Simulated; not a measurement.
# Cu2P2Na4, a composed functional: a self-consistent calculation at fixed positions

Program: an electronic-structure code (development build), plane waves with its own PAW datasets. The cell is strained, with displaced atoms. It was generated, and needn't be a real material.

## Input

Lengths are in Å, energies in eV and positions fractional. Keys for the starting density, mixing and convergence are left out.

```yaml
crystal:
  lattice:
    - [4.586047, 3.634218, -0.053514]
    - [4.464592, -3.483356, -0.209579]
    - [0.16083, -0.118502, -5.501084]
  atoms:
    - { symbol: Cu, position: [0.499286, 0.495562, 0.005176] }
    - { symbol: Cu, position: [0.511301, 0.490397, 0.506514] }
    - { symbol: P, position: [0.242283, 0.759994, 0.758312] }
    - { symbol: P, position: [0.771977, 0.24292, 0.294213] }
    - { symbol: Na, position: [0.68371, 0.960977, 0.731122] }
    - { symbol: Na, position: [0.317183, 0.026047, 0.24552] }
    - { symbol: Na, position: [0.9556, 0.691341, 0.26304] }
    - { symbol: Na, position: [0.040269, 0.296434, 0.767727] }
kpoints:
  mp_grid: { grid: [3, 4, 4], shift: [0.5, 0.5, 0.0] }
magnetization:
  spin_polarized: false
scf:
  occupations: { method: fermi_dirac }
  lower_state_search: "off"
hamiltonian:
  pseudopotentials: { kind: paw }
  xc: { exchange: r2scan, correlation: pbesol }
basis:
  ecutwfc: 500
```

## Result

- Free energy: -20760.3866 eV per cell, -2595.0483 eV per atom (its zero depends on the PAW datasets)
- Energy extrapolated to zero smearing: -20760.3864 eV per cell
- Valence electrons: 84
- k-points at the start of the run: 24
- Spin: not polarised

Electrons near each atom are the smooth valence density's integral over a sphere (radii in Å: Cu 1.40, P 1.39, Na 1.40). The spheres may overlap, only waves up to 11 Å⁻¹ are summed, and the values aren't ionic charges.

| Atom | Electrons |
|---|---|
| Cu 1 | 18.51 |
| Cu 2 | 18.56 |
| P 3 | 4.48 |
| P 4 | 4.54 |
| Na 5 | 8.23 |
| Na 6 | 8.20 |
| Na 7 | 8.21 |
| Na 8 | 8.20 |

Long-wave Fourier components of the smooth valence density, as the integral over the cell of the density times exp(-iG·r), in electrons:

| h k l | d, Å | Re | Im |
|---|---|---|---|
| 1 0 0 | 5.686 | -25.3 | 1.35 |
| 0 1 0 | 5.493 | -24.0 | -1.10 |
| 0 0 1 | 5.490 | -1.38 | 0.22 |
| 1 1 0 | 4.517 | 22.9 | -0.78 |
| 0 1 1 | 4.028 | 4.22 | 0.24 |
| 1 0 1 | 3.952 | -3.42 | -3.85 |
| 1 0 -1 | 3.947 | 4.10 | -3.24 |
| 0 1 -1 | 3.752 | -6.03 | -0.42 |
| 1 1 1 | 3.595 | -0.17 | -0.80 |
| 1 -1 0 | 3.555 | 22.0 | -2.08 |
| 1 1 -1 | 3.391 | -0.22 | -1.63 |
| 1 -1 -1 | 3.047 | 26.3 | 0.87 |
| 1 -1 1 | 2.924 | -24.7 | 2.74 |
| 2 0 0 | 2.843 | 27.8 | -1.27 |

This state isn't known to be the ground state.
